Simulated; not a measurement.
# OsPd, PBE0: a self-consistent calculation at fixed positions

Program: an electronic-structure code (development build), plane waves with its own PAW datasets. The cell is a known structure type with other elements put in, then strained and with its atoms displaced. It was generated, and needn't be a real material.

## Input

Lengths are in Å, energies in eV and positions fractional. Keys for the starting density, mixing and convergence are left out.

```yaml
crystal:
  lattice:
    - [3.17436, 0.051025, 0.051187]
    - [0.051025, 2.901075, 0.053665]
    - [0.051187, 0.053665, 3.119575]
  atoms:
    - { symbol: Os, position: [0.983001, 0.018734, 0.005522] }
    - { symbol: Pd, position: [0.536074, 0.515984, 0.477031] }
kpoints:
  mp_grid: { grid: [4, 4, 4], shift: [0, 0, 0] }
magnetization:
  spin_polarized: false
scf:
  occupations: { method: fermi_dirac }
hamiltonian:
  pseudopotentials: { kind: paw }
  xc: pbe0
basis:
  ecutwfc: 420
```

## Result

The hybrid ran on the mesh above. Its free energy and density were then corrected to a 6×6×6 mesh, by adding the change that a PBE run showed between the two meshes.

- Free energy: -18356.0092 eV per cell, -9178.0046 eV per atom (its zero depends on the PAW datasets)
- Valence electrons: 34
- k-points at the start of the run: 36
- Spin: not polarised

Electrons near each atom are the smooth valence density's integral over a sphere (radii in Å: Os 1.40, Pd 1.40). The spheres may overlap, only waves up to 11 Å⁻¹ are summed, and the values aren't ionic charges.

| Atom | Electrons |
|---|---|
| Os 1 | 14.86 |
| Pd 2 | 17.80 |

Long-wave Fourier components of the smooth valence density, as its integral over the cell times exp(-iG·r), in electrons:

| h k l | d, Å | Re | Im |
|---|---|---|---|
| 1 0 0 | 3.172 | -2.34 | 3.77 |
| 0 0 1 | 3.117 | -2.48 | -2.06 |
| 0 1 0 | 2.899 | -2.63 | 0.11 |
| 1 0 1 | 2.259 | 14.9 | -0.27 |
| 1 0 -1 | 2.189 | 13.7 | -2.20 |
| 1 1 0 | 2.175 | 13.7 | -2.73 |
| 0 1 1 | 2.160 | 13.9 | -0.52 |
| 1 -1 0 | 2.106 | 13.3 | 0.23 |
| 0 1 -1 | 2.087 | 13.0 | -2.35 |
| 1 1 1 | 1.825 | -2.02 | 0.96 |
| 1 -1 -1 | 1.748 | -1.95 | 2.55 |
| 1 1 -1 | 1.745 | -1.40 | 2.74 |
| 1 -1 1 | 1.741 | -2.08 | 0.61 |
| 2 0 0 | 1.586 | 7.28 | -1.47 |

This state isn't known to be the ground state.
